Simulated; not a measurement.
# Se6Tl6B2, a composed functional: a self-consistent calculation at fixed positions

Program: an electronic-structure code (development build), plane waves with its own PAW datasets. The cell is a known structure type with other elements put in, at an estimated volume, with no exact symmetry. It was generated, and needn't be a real material.

## Input

Lengths are in Å, energies in eV and positions fractional. Keys for the starting density, mixing and convergence are left out.

```yaml
crystal:
  lattice:
    - [5.61885572, -0.04671453, -0.02796786]
    - [-0.08322549, 9.87008228, -0.11404374]
    - [-1.01051149, -0.06975441, 6.7654342]
  atoms:
    - { symbol: Se, position: [0.680986, 0.243312, 0.407256] }
    - { symbol: Se, position: [0.339654, 0.762625, 0.555786] }
    - { symbol: Tl, position: [0.729621, 0.538791, 0.342812] }
    - { symbol: Tl, position: [0.251631, 0.036951, 0.653509] }
    - { symbol: Tl, position: [0.259631, 0.456234, 0.679033] }
    - { symbol: Tl, position: [0.703976, 0.951963, 0.324054] }
    - { symbol: B, position: [0.416862, 0.26901, 0.265538] }
    - { symbol: B, position: [0.582806, 0.748049, 0.753588] }
    - { symbol: Se, position: [0.202695, 0.104918, 0.169014] }
    - { symbol: Se, position: [0.737056, 0.56923, 0.819976] }
    - { symbol: Se, position: [0.74357, 0.913699, 0.860459] }
    - { symbol: Se, position: [0.254091, 0.419855, 0.193113] }
    - { symbol: Tl, position: [0.821911, 0.237025, 0.958742] }
    - { symbol: Tl, position: [0.228226, 0.740758, 0.038142] }
kpoints:
  mp_grid: { grid: [3, 2, 3], shift: [0.5, 0.0, 0.5] }
magnetization:
  spin_polarized: false
scf:
  occupations: { method: fermi_dirac }
  lower_state_search: "off"
hamiltonian:
  pseudopotentials: { kind: paw }
  xc: { exchange: r2scan, correlation: pbe }
basis:
  ecutwfc: 500
```

## Result

- Free energy: -101922.8470 eV per cell, -7280.2034 eV per atom (its zero depends on the PAW datasets)
- Energy extrapolated to zero smearing: -101922.8468 eV per cell
- Valence electrons: 180
- k-points at the start of the run: 10
- Spin: not polarised

Electrons near each atom are the smooth valence density's integral over a sphere (radii in Å: Se 1.40, Tl 1.40, B 1.15). The spheres may overlap, only waves up to 11 Å⁻¹ are summed, and the values aren't ionic charges.

| Atom | Electrons |
|---|---|
| Se 1 | 15.55 |
| Se 2 | 15.40 |
| Tl 3 | 11.19 |
| Tl 4 | 11.18 |
| Tl 5 | 11.17 |
| Tl 6 | 11.18 |
| B 7 | 3.71 |
| B 8 | 3.27 |
| Se 9 | 15.19 |
| Se 10 | 15.15 |
| Se 11 | 15.21 |
| Se 12 | 15.39 |
| Tl 13 | 11.20 |
| Tl 14 | 11.13 |

Long-wave Fourier components of the smooth valence density, as its integral over the cell times exp(-iG·r), in electrons:

| h k l | d, Å | Re | Im |
|---|---|---|---|
| 0 1 0 | 9.867 | -0.37 | -2.01 |
| 0 0 1 | 6.759 | 0.99 | -4.90 |
| 0 1 -1 | 5.638 | 29.5 | 0.21 |
| 1 0 0 | 5.552 | -14.5 | 0.04 |
| 0 1 1 | 5.517 | -25.8 | -1.67 |
| 0 2 0 | 4.934 | 9.32 | 0.37 |
| 1 -1 0 | 4.881 | -0.07 | 9.83 |
| 1 1 0 | 4.798 | 5.43 | -7.10 |
| 1 0 -1 | 4.654 | 29.5 | 3.54 |
| 1 -1 -1 | 4.210 | 17.5 | 7.83 |
| 1 1 -1 | 4.208 | -20.3 | 4.28 |
| 0 2 -1 | 4.030 | 2.64 | -7.83 |
| 1 0 1 | 4.001 | 9.03 | 2.79 |
| 0 2 1 | 3.942 | 0.56 | 3.27 |

This state isn't known to be the ground state.
